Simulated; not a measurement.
# S2LuCs, r2SCAN: a self-consistent calculation at fixed positions

Program: an electronic-structure code (development build), plane waves with its own PAW datasets. The cell is a known structure type with other elements put in, at an estimated volume. It was generated, and needn't be a real material.

## Input

Lengths are in Å, energies in eV and positions fractional. Keys for the starting density, mixing and convergence are left out.

```yaml
crystal:
  lattice:
    - [4.078872, 0.0, 0.0]
    - [-2.039436, 3.532411, 0.0]
    - [0.0, -2.354938, 7.775015]
  atoms:
    - { symbol: S, position: [0.23179, 0.46358, 0.69537] }
    - { symbol: S, position: [0.76821, 0.53642, 0.30463] }
    - { symbol: Lu, position: [0.5, 0.0, 0.5] }
    - { symbol: Cs, position: [0.0, 0.0, 0.0] }
kpoints:
  mp_grid: { grid: [5, 5, 3], shift: [0.0, 0.0, 0.0] }
magnetization:
  spin_polarized: false
scf:
  occupations: { method: cold, width: 0.0521 }
  lower_state_search: "off"
hamiltonian:
  pseudopotentials: { kind: paw }
  xc: r2scan
basis:
  ecutwfc: 500
```

## Result

- Free energy: -22249.4046 eV per cell, -5562.3511 eV per atom (its zero depends on the PAW datasets)
- Energy extrapolated to zero smearing: -22249.4046 eV per cell
- Valence electrons: 46
- k-points at the start of the run: 24
- Spin: not polarised

Electrons near each atom are the smooth valence density's integral over a sphere (radii in Å: S 1.32, Lu 1.40, Cs 1.40). The spheres may overlap, only waves up to 11 Å⁻¹ are summed, and the values aren't ionic charges.

| Atom | Electrons |
|---|---|
| S 1 | 5.38 |
| S 2 | 5.38 |
| Lu 3 | 22.68 |
| Cs 4 | 6.72 |

Long-wave Fourier components of the smooth valence density, as its integral over the cell times exp(-iG·r), in electrons:

| h k l | d, Å | Re | Im |
|---|---|---|---|
| 0 0 1 | 7.775 | -19.4 | 0.00 |
| 0 0 2 | 3.888 | 17.9 | 0.00 |
| 0 1 -1 | 3.493 | -13.8 | 0.00 |
| 1 0 0 | 3.493 | -13.8 | 0.00 |
| 1 -1 0 | 3.493 | -13.8 | 0.00 |
| 0 1 0 | 3.381 | 15.6 | 0.00 |
| 1 0 -1 | 3.381 | 15.6 | 0.00 |
| 1 -1 1 | 3.381 | 15.6 | 0.00 |
| 1 0 1 | 3.021 | 25.2 | 0.00 |
| 1 -1 -1 | 3.021 | 25.2 | 0.00 |
| 0 1 -2 | 3.021 | 25.2 | 0.00 |
| 0 1 1 | 2.816 | -11.3 | 0.00 |
| 1 0 -2 | 2.816 | -11.3 | 0.00 |
| 1 -1 2 | 2.816 | -11.3 | 0.00 |

This state isn't known to be the ground state.
